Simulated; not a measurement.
# O3Ga2Au2, a composed functional: a self-consistent calculation at fixed positions

Program: an electronic-structure code (development build), plane waves with its own PAW datasets. The cell is a crystal's, with a point defect. It was generated, and needn't be a real material.

## Input

Lengths are in Å, energies in eV and positions fractional. Keys for the starting density, mixing and convergence are left out.

```yaml
crystal:
  lattice:
    - [2.980341, -0.010631, 0.016222]
    - [-1.499377, 2.607391, -0.015996]
    - [0.066555, -0.037358, 12.438896]
  atoms:
    - { symbol: O, position: [0.3334, 0.666103, 0.078263] }
    - { symbol: O, position: [0.649503, 0.339218, 0.58007] }
    - { symbol: O, position: [0.323184, 0.659167, 0.421161] }
    - { symbol: Ga, position: [0.003461, 0.017853, 0.002366] }
    - { symbol: Ga, position: [0.006626, 0.0016, 0.499434] }
    - { symbol: Au, position: [0.328198, 0.660963, 0.245094] }
    - { symbol: Au, position: [0.668753, 0.368095, 0.747807] }
kpoints:
  mp_grid: { grid: [7, 7, 2], shift: [0.0, 0.5, 0.0] }
magnetization:
  spin_polarized: false
scf:
  occupations: { method: fermi_dirac, width: 0.0512 }
  lower_state_search: "off"
hamiltonian:
  pseudopotentials: { kind: paw }
  xc: { exchange: r2scan, correlation: pbe }
basis:
  ecutwfc: 500
```

## Result

- Free energy: -35607.5492 eV per cell, -5086.7927 eV per atom (its zero depends on the PAW datasets)
- Energy extrapolated to zero smearing: -35607.5460 eV per cell
- Valence electrons: 82
- k-points at the start of the run: 50
- Spin: not polarised

Electrons near each atom are the smooth valence density's integral over a sphere (radii in Å: O 0.95, Ga 1.40, Au 1.40). The spheres may overlap, only waves up to 11 Å⁻¹ are summed, and the values aren't ionic charges.

| Atom | Electrons |
|---|---|
| O 1 | 5.78 |
| O 2 | 5.79 |
| O 3 | 5.77 |
| Ga 4 | 12.33 |
| Ga 5 | 12.88 |
| Au 6 | 17.84 |
| Au 7 | 17.74 |

Long-wave Fourier components of the smooth valence density, as its integral over the cell times exp(-iG·r), in electrons:

| h k l | d, Å | Re | Im |
|---|---|---|---|
| 0 0 1 | 12.438 | -4.86 | -2.93 |
| 0 0 2 | 6.219 | -1.16 | -6.38 |
| 0 0 3 | 4.146 | -1.09 | -5.59 |
| 0 0 4 | 3.110 | 37.0 | -2.29 |
| 0 1 0 | 2.602 | -2.00 | 3.54 |
| 1 -1 0 | 2.594 | 2.84 | 2.82 |
| 1 0 0 | 2.578 | 0.75 | -4.41 |
| 0 1 -1 | 2.550 | -18.6 | 3.18 |
| 1 -1 1 | 2.546 | 24.2 | 7.52 |
| 0 1 1 | 2.544 | 22.4 | 1.91 |
| 1 -1 -1 | 2.533 | -21.7 | 1.78 |
| 1 0 1 | 2.528 | -20.2 | -2.58 |
| 1 0 -1 | 2.521 | 23.8 | -3.23 |
| 0 0 5 | 2.488 | 3.99 | -3.28 |

This state isn't known to be the ground state.
